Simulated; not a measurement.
# Ba2CaTeO6, PBE: a self-consistent calculation at fixed positions

Program: an electronic-structure code (development build), plane waves with its own PAW datasets. The cell is strained, with displaced atoms. It was generated, and needn't be a real material.

## Input

Lengths are in Å, energies in eV and positions fractional. Keys for the starting density, mixing and convergence are left out.

```yaml
crystal:
  lattice:
    - [0.119198, 4.302008, 4.306216]
    - [4.037689, 0.195314, 4.2301]
    - [4.076844, 4.265048, 0.156159]
  atoms:
    - { symbol: Ba, position: [0.242179, 0.258242, 0.251164] }
    - { symbol: Ba, position: [0.752874, 0.749728, 0.749453] }
    - { symbol: Ca, position: [0.993444, 0.009733, 0.003547] }
    - { symbol: Te, position: [0.503749, 0.500187, 0.496096] }
    - { symbol: O, position: [0.734578, 0.269118, 0.263483] }
    - { symbol: O, position: [0.267816, 0.729397, 0.269291] }
    - { symbol: O, position: [0.270013, 0.737733, 0.729602] }
    - { symbol: O, position: [0.730719, 0.269249, 0.738609] }
    - { symbol: O, position: [0.263358, 0.263268, 0.73442] }
    - { symbol: O, position: [0.725348, 0.731861, 0.276211] }
kpoints:
  mp_grid: { grid: [4, 4, 4], shift: [0.5, 0.5, 0.0] }
magnetization:
  spin_polarized: false
scf:
  occupations: { method: fermi_dirac }
  lower_state_search: "off"
hamiltonian:
  pseudopotentials: { kind: paw }
  xc: pbe
basis:
  ecutwfc: 420
```

## Result

- Free energy: -24108.4009 eV per cell, -2410.8401 eV per atom (its zero depends on the PAW datasets)
- Energy extrapolated to zero smearing: -24108.4009 eV per cell
- Valence electrons: 82
- k-points at the start of the run: 32
- Spin: not polarised

Electrons near each atom are the smooth valence density's integral over a sphere (radii in Å: Ba 1.40, Ca 1.40, Te 1.40, O 0.95). The spheres may overlap, only waves up to 11 Å⁻¹ are summed, and the values aren't ionic charges.

| Atom | Electrons |
|---|---|
| Ba 1 | 7.40 |
| Ba 2 | 7.40 |
| Ca 3 | 9.01 |
| Te 4 | 15.49 |
| O 5 | 5.83 |
| O 6 | 5.75 |
| O 7 | 5.78 |
| O 8 | 5.74 |
| O 9 | 5.72 |
| O 10 | 5.77 |

Long-wave Fourier components of the smooth valence density, as its integral over the cell times exp(-iG·r), in electrons:

| h k l | d, Å | Re | Im |
|---|---|---|---|
| 1 1 1 | 4.938 | -7.68 | -0.30 |
| 1 0 0 | 4.748 | -7.98 | 0.54 |
| 0 0 1 | 4.702 | -8.27 | -0.38 |
| 0 1 0 | 4.641 | -8.38 | -0.42 |
| 1 1 0 | 4.185 | 18.4 | -1.14 |
| 1 0 1 | 4.179 | 18.4 | 0.31 |
| 0 1 1 | 3.995 | 18.2 | -0.44 |
| 2 1 1 | 3.042 | 13.2 | -0.83 |
| 1 1 2 | 2.944 | 12.5 | -0.08 |
| 1 2 1 | 2.916 | 12.3 | -0.91 |
| 0 1 -1 | 2.879 | 12.3 | -1.65 |
| 1 0 -1 | 2.864 | 12.2 | 0.02 |
| 1 -1 0 | 2.834 | 11.9 | 0.72 |
| 2 1 2 | 2.581 | -1.84 | -0.21 |

This state isn't known to be the ground state.
